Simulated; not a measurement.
# Sr2In4P4ScGeIr, r2SCAN: a self-consistent calculation at fixed positions

Program: an electronic-structure code (development build), plane waves with its own PAW datasets. The cell is a stack of two films. It was generated, and needn't be a real material.

## Input

Lengths are in Å, energies in eV and positions fractional. Keys for the starting density, mixing and convergence are left out.

```yaml
crystal:
  lattice:
    - [4.237793, 0.031076, 0.012121]
    - [2.091983, -3.591615, 0.028181]
    - [0.061003, -0.128553, 21.510867]
  atoms:
    - { symbol: Sr, position: [0.891387, 0.819301, 0.113142] }
    - { symbol: Sr, position: [0.869949, 0.869987, 0.509496] }
    - { symbol: In, position: [0.528695, 0.511754, 0.769875] }
    - { symbol: In, position: [0.229547, 0.137115, 0.370608] }
    - { symbol: In, position: [0.519725, 0.501289, 0.650823] }
    - { symbol: In, position: [0.186188, 0.190062, 0.249195] }
    - { symbol: P, position: [0.213292, 0.159264, 0.025625] }
    - { symbol: P, position: [0.540387, 0.499139, 0.426319] }
    - { symbol: P, position: [0.182948, 0.189467, 0.594357] }
    - { symbol: P, position: [0.512165, 0.509001, 0.190493] }
    - { symbol: Sc, position: [0.959413, 0.904818, 0.842084] }
    - { symbol: Ge, position: [0.319994, 0.17659, 0.890075] }
    - { symbol: Ir, position: [0.666499, 0.507599, 0.932378] }
kpoints:
  mp_grid: { grid: [5, 5, 1], shift: [0.0, 0.5, 0.5] }
magnetization:
  spin_polarized: false
scf:
  occupations: { method: fermi_dirac }
  lower_state_search: "off"
hamiltonian:
  pseudopotentials: { kind: paw }
  xc: r2scan
basis:
  ecutwfc: 500
```

## Result

- Free energy: -50990.6219 eV per cell, -3922.3555 eV per atom (its zero depends on the PAW datasets)
- Energy extrapolated to zero smearing: -50990.5422 eV per cell
- Valence electrons: 134
- k-points at the start of the run: 13
- Spin: not polarised

Electrons near each atom are the smooth valence density's integral over a sphere (radii in Å: Sr 1.40, In 1.40, P 1.39, Sc 1.40, Ge 1.40, Ir 1.40). The spheres may overlap, only waves up to 11 Å⁻¹ are summed, and the values aren't ionic charges.

| Atom | Electrons |
|---|---|
| Sr 1 | 8.09 |
| Sr 2 | 8.08 |
| In 3 | 11.63 |
| In 4 | 11.48 |
| In 5 | 11.49 |
| In 6 | 11.46 |
| P 7 | 4.16 |
| P 8 | 4.51 |
| P 9 | 4.48 |
| P 10 | 4.51 |
| Sc 11 | 9.73 |
| Ge 12 | 13.20 |
| Ir 13 | 15.77 |

Long-wave Fourier components of the smooth valence density, as its integral over the cell times exp(-iG·r), in electrons:

| h k l | d, Å | Re | Im |
|---|---|---|---|
| 0 0 1 | 21.509 | 13.1 | 15.2 |
| 0 0 2 | 10.755 | -3.69 | 23.1 |
| 0 0 3 | 7.170 | -8.50 | 18.6 |
| 0 0 4 | 5.377 | -18.6 | 10.9 |
| 0 0 5 | 4.302 | -6.20 | -2.65 |
| 1 0 0 | 3.678 | -11.5 | -8.17 |
| 1 1 0 | 3.630 | 4.55 | -14.7 |
| 1 0 -1 | 3.626 | 11.6 | 23.7 |
| 1 0 1 | 3.624 | -14.2 | -11.8 |
| 0 1 0 | 3.607 | -6.12 | -14.1 |
| 1 1 1 | 3.586 | -7.32 | 18.9 |
| 0 0 6 | 3.585 | -13.6 | -2.07 |
| 1 1 -1 | 3.573 | 1.61 | -24.8 |
| 0 1 1 | 3.564 | -10.5 | -17.3 |

This state isn't known to be the ground state.
